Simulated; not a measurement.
# Tb2RuAs2O2, r2SCAN: a self-consistent calculation at fixed positions

Program: an electronic-structure code (development build), plane waves with its own PAW datasets. The cell is a crystal's, with a point defect. It was generated, and needn't be a real material.

## Input

Lengths are in Å, energies in eV and positions fractional. Keys for the starting density, mixing and convergence are left out.

```yaml
crystal:
  lattice:
    - [3.912125, -0.035381, 0.048632]
    - [-0.035381, 4.018541, -0.036156]
    - [0.097508, -0.072494, 8.011662]
  atoms:
    - { symbol: Tb, position: [0.267499, 0.237587, 0.139151] }
    - { symbol: Tb, position: [0.769009, 0.770373, 0.865171] }
    - { symbol: Ru, position: [0.251825, 0.75069, 0.510426] }
    - { symbol: As, position: [0.252722, 0.248688, 0.671221] }
    - { symbol: As, position: [0.760193, 0.788864, 0.3344] }
    - { symbol: O, position: [0.760389, 0.273443, 0.001282] }
    - { symbol: O, position: [0.244586, 0.742821, 0.989214] }
kpoints:
  mp_grid: { grid: [5, 5, 3], shift: [0.5, 0.0, 0.0] }
magnetization:
  spin_polarized: false
scf:
  occupations: { method: fermi_dirac }
  lower_state_search: standard
hamiltonian:
  pseudopotentials: { kind: paw }
  xc: r2scan
basis:
  ecutwfc: 500
```

## Result

- Free energy: -36668.3417 eV per cell, -5238.3345 eV per atom (its zero depends on the PAW datasets)
- Energy extrapolated to zero smearing: -36668.2619 eV per cell
- Valence electrons: 96
- k-points at the start of the run: 38
- Spin: not polarised

Electrons near each atom are the smooth valence density's integral over a sphere (radii in Å: Tb 1.40, Ru 1.40, As 1.40, O 0.95). The spheres may overlap, only waves up to 11 Å⁻¹ are summed, and the values aren't ionic charges.

| Atom | Electrons |
|---|---|
| Tb 1 | 16.86 |
| Tb 2 | 16.95 |
| Ru 3 | 15.27 |
| As 4 | 14.24 |
| As 5 | 14.20 |
| O 6 | 5.76 |
| O 7 | 5.77 |

Long-wave Fourier components of the smooth valence density, as its integral over the cell times exp(-iG·r), in electrons:

| h k l | d, Å | Re | Im |
|---|---|---|---|
| 0 0 1 | 8.009 | 5.69 | 1.26 |
| 0 1 0 | 4.018 | 4.86 | 11.5 |
| 0 0 2 | 4.004 | 5.88 | -0.37 |
| 1 0 0 | 3.911 | 1.07 | -11.7 |
| 0 1 -1 | 3.617 | 0.95 | -9.22 |
| 0 1 1 | 3.566 | -2.28 | -12.7 |
| 1 0 1 | 3.549 | 1.39 | 12.3 |
| 1 0 -1 | 3.481 | -0.49 | 9.31 |
| 0 1 -2 | 2.862 | 35.5 | 7.91 |
| 1 0 2 | 2.833 | -38.6 | -4.60 |
| 1 -1 0 | 2.827 | 23.1 | -0.73 |
| 0 1 2 | 2.811 | -39.6 | 12.7 |
| 1 1 0 | 2.778 | -22.4 | 5.22 |
| 1 0 -2 | 2.764 | 38.2 | -10.7 |

This state isn't known to be the ground state.
